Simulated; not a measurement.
# N8, RPBE: a self-consistent calculation at fixed positions

Program: an electronic-structure code (development build), plane waves with its own PAW datasets. The cell is disordered. It was generated, and needn't be a real material.

## Input

Lengths are in Å, energies in eV and positions fractional. Keys for the starting density, mixing and convergence are left out.

```yaml
crystal:
  lattice:
    - [8.251183, 1.910503, -0.057917]
    - [-1.360644, 6.885885, 0.507829]
    - [-1.010715, 0.694299, 5.09143]
  atoms:
    - { symbol: "N", position: [0.569286, 0.246304, 0.040309] }
    - { symbol: "N", position: [0.111065, 0.698255, 0.686367] }
    - { symbol: "N", position: [0.475564, 0.790815, 0.988293] }
    - { symbol: "N", position: [0.83184, 0.070969, 0.619922] }
    - { symbol: "N", position: [0.939853, 0.477614, 0.211309] }
    - { symbol: "N", position: [0.342799, 0.419024, 0.424655] }
    - { symbol: "N", position: [0.700947, 0.617578, 0.603164] }
    - { symbol: "N", position: [0.152259, 0.093823, 0.109378] }
kpoints:
  mp_grid: { grid: [2, 3, 4], shift: [0.5, 0.0, 0.5] }
magnetization:
  spin_polarized: false
scf:
  occupations: { method: methfessel_paxton, width: 0.0147 }
  lower_state_search: "off"
hamiltonian:
  pseudopotentials: { kind: paw }
  xc: rpbe
basis:
  ecutwfc: 420
```

## Result

- Free energy: -3027.9771 eV per cell, -378.4971 eV per atom (its zero depends on the PAW datasets)
- Energy extrapolated to zero smearing: -3027.9770 eV per cell
- Valence electrons: 40
- k-points at the start of the run: 12
- Spin: not polarised

Electrons near each atom are the smooth valence density's integral over a sphere (radii in Å: N 1.02). The spheres may overlap, only waves up to 11 Å⁻¹ are summed, and the values aren't ionic charges.

| Atom | Electrons |
|---|---|
| N 1 | 3.94 |
| N 2 | 3.94 |
| N 3 | 3.94 |
| N 4 | 3.94 |
| N 5 | 3.93 |
| N 6 | 3.93 |
| N 7 | 3.93 |
| N 8 | 3.94 |

Long-wave Fourier components of the smooth valence density, as its integral over the cell times exp(-iG·r), in electrons:

| h k l | d, Å | Re | Im |
|---|---|---|---|
| 1 0 0 | 8.331 | 0.07 | 0.78 |
| 0 1 0 | 6.818 | -4.12 | -0.11 |
| 1 1 0 | 5.479 | 1.26 | 0.08 |
| 1 -1 0 | 5.095 | 0.37 | -0.55 |
| 0 0 1 | 5.007 | 0.71 | -0.13 |
| 1 0 -1 | 4.673 | -0.47 | -2.77 |
| 0 1 1 | 4.613 | -2.04 | 0.37 |
| 1 -1 -1 | 4.245 | -4.26 | -2.46 |
| 2 0 0 | 4.165 | 1.71 | -1.93 |
| 1 0 1 | 3.990 | -7.98 | -2.58 |
| 1 1 1 | 3.854 | -5.27 | -2.24 |
| 2 1 0 | 3.678 | 1.22 | -1.09 |
| 0 1 -1 | 3.632 | 12.5 | -4.77 |
| 1 1 -1 | 3.555 | 2.37 | -11.4 |

This state isn't known to be the ground state.
